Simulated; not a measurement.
# Lu3Pd, a composed functional: a self-consistent calculation at fixed positions

Program: an electronic-structure code (development build), plane waves with its own PAW datasets. The cell is a known structure type with other elements put in, at an estimated volume. It was generated, and needn't be a real material.

## Input

Lengths are in Å, energies in eV and positions fractional. Keys for the starting density, mixing and convergence are left out.

```yaml
crystal:
  lattice:
    - [0.0, 3.73828945, 3.73828945]
    - [3.73828945, 0.0, 3.73828945]
    - [3.73828945, 3.73828945, 0.0]
  atoms:
    - { symbol: Lu, position: [0.25, 0.25, 0.25] }
    - { symbol: Lu, position: [0.75, 0.75, 0.75] }
    - { symbol: Lu, position: [0.5, 0.5, 0.5] }
    - { symbol: Pd, position: [0.0, 0.0, 0.0] }
kpoints:
  mp_grid: { grid: [4, 4, 4], shift: [0.0, 0.0, 0.0] }
magnetization:
  spin_polarized: false
scf:
  occupations: { method: gaussian, width: 0.0203 }
  lower_state_search: "off"
hamiltonian:
  pseudopotentials: { kind: paw }
  xc: { exchange: pbe, correlation: lyp }
basis:
  ecutwfc: 420
```

## Result

- Free energy: -51134.2213 eV per cell, -12783.5553 eV per atom (its zero depends on the PAW datasets)
- Energy extrapolated to zero smearing: -51134.2208 eV per cell
- Valence electrons: 93
- k-points at the start of the run: 8
- Spin: not polarised

Electrons near each atom are the smooth valence density's integral over a sphere (radii in Å: Lu 1.40, Pd 1.40). The spheres may overlap, only waves up to 11 Å⁻¹ are summed, and the values aren't ionic charges.

| Atom | Electrons |
|---|---|
| Lu 1 | 22.84 |
| Lu 2 | 22.84 |
| Lu 3 | 22.99 |
| Pd 4 | 17.11 |

Long-wave Fourier components of the smooth valence density, as its integral over the cell times exp(-iG·r), in electrons:

| h k l | d, Å | Re | Im |
|---|---|---|---|
| 0 0 1 | 4.317 | -5.76 | 0.00 |
| 0 1 0 | 4.317 | -5.76 | 0.00 |
| 1 0 0 | 4.317 | -5.76 | 0.00 |
| 1 1 1 | 4.317 | -5.76 | 0.00 |
| 0 1 1 | 3.738 | -5.59 | 0.00 |
| 1 0 1 | 3.738 | -5.59 | 0.00 |
| 1 1 0 | 3.738 | -5.59 | 0.00 |
| 1 2 1 | 2.643 | 57.8 | 0.00 |
| 2 1 1 | 2.643 | 57.8 | 0.00 |
| 0 1 -1 | 2.643 | 57.8 | 0.00 |
| 1 0 -1 | 2.643 | 57.8 | 0.00 |
| 1 1 2 | 2.643 | 57.8 | 0.00 |
| 1 -1 0 | 2.643 | 57.8 | 0.00 |
| 0 1 2 | 2.254 | -5.44 | 0.00 |

This state isn't known to be the ground state.
